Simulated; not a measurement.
# VCl4Tl2, a composed functional: a self-consistent calculation at fixed positions

Program: an electronic-structure code (development build), plane waves with its own PAW datasets. The cell is a known structure type with other elements put in, at an estimated volume. It was generated, and needn't be a real material.

## Input

Lengths are in Å, energies in eV and positions fractional. Keys for the starting density, mixing and convergence are left out.

```yaml
crystal:
  lattice:
    - [7.19536345, 0.0, 0.0]
    - [0.0, 7.19536345, 0.0]
    - [0.0, 0.0, 4.30134615]
  atoms:
    - { symbol: V, position: [0.0, 0.0, 0.0] }
    - { symbol: Cl, position: [0.2278, 0.2278, 0.0] }
    - { symbol: Cl, position: [0.7722, 0.2278, 0.0] }
    - { symbol: Cl, position: [0.7722, 0.7722, 0.0] }
    - { symbol: Cl, position: [0.2278, 0.7722, 0.0] }
    - { symbol: Tl, position: [0.0, 0.5, 0.5] }
    - { symbol: Tl, position: [0.5, 0.0, 0.5] }
kpoints:
  mp_grid: { grid: [3, 3, 4], shift: [0.5, 0.5, 0.0] }
magnetization:
  spin_polarized: false
scf:
  occupations: { method: fermi_dirac }
  lower_state_search: "off"
hamiltonian:
  pseudopotentials: { kind: paw }
  xc:
    exchange: { pbe: { weight: 1.0, kappa: 0.731, mu: 0.1756 } }
    correlation: { pbe: { weight: 1.0, beta: 0.0649 } }
basis:
  ecutwfc: 420
```

## Result

- Free energy: -29921.5734 eV per cell, -4274.5105 eV per atom (its zero depends on the PAW datasets)
- Energy extrapolated to zero smearing: -29921.4131 eV per cell
- Valence electrons: 67
- k-points at the start of the run: 9
- Spin: not polarised

Electrons near each atom are the smooth valence density's integral over a sphere (radii in Å: V 1.40, Cl 1.28, Tl 1.40). The spheres may overlap, only waves up to 11 Å⁻¹ are summed, and the values aren't ionic charges.

| Atom | Electrons |
|---|---|
| V 1 | 12.11 |
| Cl 2 | 6.21 |
| Cl 3 | 6.21 |
| Cl 4 | 6.21 |
| Cl 5 | 6.21 |
| Tl 6 | 11.10 |
| Tl 7 | 11.10 |

Long-wave Fourier components of the smooth valence density, as its integral over the cell times exp(-iG·r), in electrons:

| h k l | d, Å | Re | Im |
|---|---|---|---|
| 0 1 0 | 7.195 | 15.3 | 0.00 |
| 1 0 0 | 7.195 | 15.3 | 0.00 |
| 1 1 0 | 5.088 | -8.90 | 0.00 |
| 1 -1 0 | 5.088 | -8.90 | 0.00 |
| 0 0 1 | 4.301 | 11.8 | 0.00 |
| 0 1 1 | 3.692 | 11.8 | 0.00 |
| 0 1 -1 | 3.692 | 11.8 | 0.00 |
| 1 0 1 | 3.692 | 11.8 | 0.00 |
| 1 0 -1 | 3.692 | 11.8 | 0.00 |
| 0 2 0 | 3.598 | 8.84 | 0.00 |
| 2 0 0 | 3.598 | 8.84 | 0.00 |
| 1 1 1 | 3.285 | 24.1 | 0.00 |
| 1 1 -1 | 3.285 | 24.1 | 0.00 |
| 1 -1 1 | 3.285 | 24.1 | 0.00 |

This state isn't known to be the ground state.
